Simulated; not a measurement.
# Dy2P2, PBE +U: a self-consistent calculation at fixed positions

Program: an electronic-structure code (development build), plane waves with its own PAW datasets. The cell is a known structure type with other elements put in, at an estimated volume. It was generated, and needn't be a real material.

## Input

Lengths are in Å, energies in eV and positions fractional. Keys for the starting density, mixing and convergence are left out.

```yaml
crystal:
  lattice:
    - [5.4790498, 2.7395249, 2.7395249]
    - [2.7395249, 5.4790498, 2.7395249]
    - [2.7395249, 2.7395249, 5.4790498]
  atoms:
    - { symbol: Dy, position: [0.0, 0.0, 0.0], spin: 5.0 }
    - { symbol: Dy, position: [0.5, 0.5, 0.5], spin: 5.0 }
    - { symbol: P, position: [0.25, 0.25, 0.25] }
    - { symbol: P, position: [0.75, 0.75, 0.75] }
kpoints:
  mp_grid: { grid: [5, 5, 5], shift: [0.0, 0.0, 0.0] }
magnetization:
  spin_polarized: true
scf:
  occupations: { method: fermi_dirac, width: 0.0355 }
hamiltonian:
  pseudopotentials: { kind: paw }
  xc: pbe
  hubbard:
    sites: [{ species: Dy, l: f, u_eff: 2.79 }]
    projectors: all-electron-ortho-atomic
basis:
  ecutwfc: 420
```

## Result

- Free energy: -22727.2328 eV per cell, -5681.8082 eV per atom (its zero depends on the PAW datasets)
- Energy extrapolated to zero smearing: -22727.2316 eV per cell
- Valence electrons: 50
- k-points at the start of the run: 63 (the crystal's symmetry wasn't imposed)
- Spin: collinear
- Total spin moment of the cell: about 9.9 μB

Electrons near each atom are the smooth valence density's integral over a sphere (radii in Å: Dy 1.40, P 1.39). The spheres may overlap, only waves up to 11 Å⁻¹ are summed, and the values aren't ionic charges. The spin moments are the program's own, from other spheres that don't overlap.

| Atom | Electrons | Spin moment, μB |
|---|---|---|
| Dy 1 | 17.88 | 4.96 |
| Dy 2 | 17.88 | 4.95 |
| P 3 | 4.77 | -0.04 |
| P 4 | 4.77 | -0.04 |

Long-wave Fourier components of the smooth valence density, as its integral over the cell times exp(-iG·r), in electrons:

| h k l | d, Å | Re | Im |
|---|---|---|---|
| 1 1 0 | 3.163 | 21.8 | 0.00 |
| 2 2 2 | 3.163 | 21.8 | 0.00 |
| 0 1 1 | 3.163 | 21.8 | 0.00 |
| 1 0 1 | 3.163 | 21.8 | 0.00 |
| 1 1 2 | 2.740 | 26.3 | 0.00 |
| 1 2 1 | 2.740 | 26.3 | 0.00 |
| 2 1 1 | 2.740 | 26.3 | 0.00 |
| 3 3 3 | 2.109 | 0.04 | 0.00 |
| 2 3 3 | 1.937 | 16.8 | 0.00 |
| 3 2 3 | 1.937 | 16.8 | 0.00 |
| 3 3 2 | 1.937 | 16.8 | 0.00 |
| 0 1 -1 | 1.937 | 16.8 | 0.00 |
| 1 0 -1 | 1.937 | 16.7 | 0.00 |
| 1 -1 0 | 1.937 | 16.8 | 0.00 |

A later search on this cell and these settings reached a lower state, so the state above isn't the ground state. An open f shell has many self-consistent states, and a run often ends in a higher one.
